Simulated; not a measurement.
# CaS, Hartree-Fock: a self-consistent calculation at fixed positions

Program: an electronic-structure code (development build), plane waves with its own PAW datasets. The cell is a known structure type with other elements put in, at an estimated volume. It was generated, and needn't be a real material.

## Input

Lengths are in Å, energies in eV and positions fractional. Keys for the starting density, mixing and convergence are left out.

```yaml
crystal:
  lattice:
    - [0.0, 2.88124, 2.88124]
    - [2.88124, 0.0, 2.88124]
    - [2.88124, 2.88124, 0.0]
  atoms:
    - { symbol: Ca, position: [0.0, 0.0, 0.0] }
    - { symbol: S, position: [0.5, 0.5, 0.5] }
kpoints:
  mp_grid: { grid: [3, 3, 3], shift: [0, 0, 0] }
magnetization:
  spin_polarized: false
scf:
  occupations: { method: gaussian, width: 0.0526 }
hamiltonian:
  pseudopotentials: { kind: paw }
  xc: hf
basis:
  ecutwfc: 420
```

## Result

The hybrid ran on the mesh above. Its free energy and density were then corrected to a 5×5×5 mesh, by adding the change that a PBE run showed between the two meshes.

- Free energy: -2692.3293 eV per cell, -1346.1646 eV per atom (its zero depends on the PAW datasets)
- Valence electrons: 16
- k-points at the start of the run: 4
- Spin: not polarised

Electrons near each atom are the smooth valence density's integral over a sphere (radii in Å: Ca 1.40, S 1.32). The spheres may overlap, only waves up to 11 Å⁻¹ are summed, and the values aren't ionic charges.

| Atom | Electrons |
|---|---|
| Ca 1 | 8.31 |
| S 2 | 5.48 |

Long-wave Fourier components of the smooth valence density, as its integral over the cell times exp(-iG·r), in electrons:

| h k l | d, Å | Re | Im |
|---|---|---|---|
| 0 1 0 | 3.327 | 2.78 | 0.00 |
| 1 0 0 | 3.327 | 2.78 | 0.00 |
| 0 0 1 | 3.327 | 2.78 | 0.00 |
| 1 1 1 | 3.327 | 2.78 | 0.00 |
| 0 1 1 | 2.881 | 7.92 | 0.00 |
| 1 0 1 | 2.881 | 7.92 | 0.00 |
| 1 1 0 | 2.881 | 7.92 | 0.00 |
| 0 1 -1 | 2.037 | 4.48 | 0.00 |
| 1 0 -1 | 2.037 | 4.48 | 0.00 |
| 1 1 2 | 2.037 | 4.48 | 0.00 |
| 1 2 1 | 2.037 | 4.48 | 0.00 |
| 1 -1 0 | 2.037 | 4.48 | 0.00 |
| 2 1 1 | 2.037 | 4.48 | 0.00 |
| 0 2 1 | 1.738 | 2.61 | 0.00 |

This state isn't known to be the ground state.
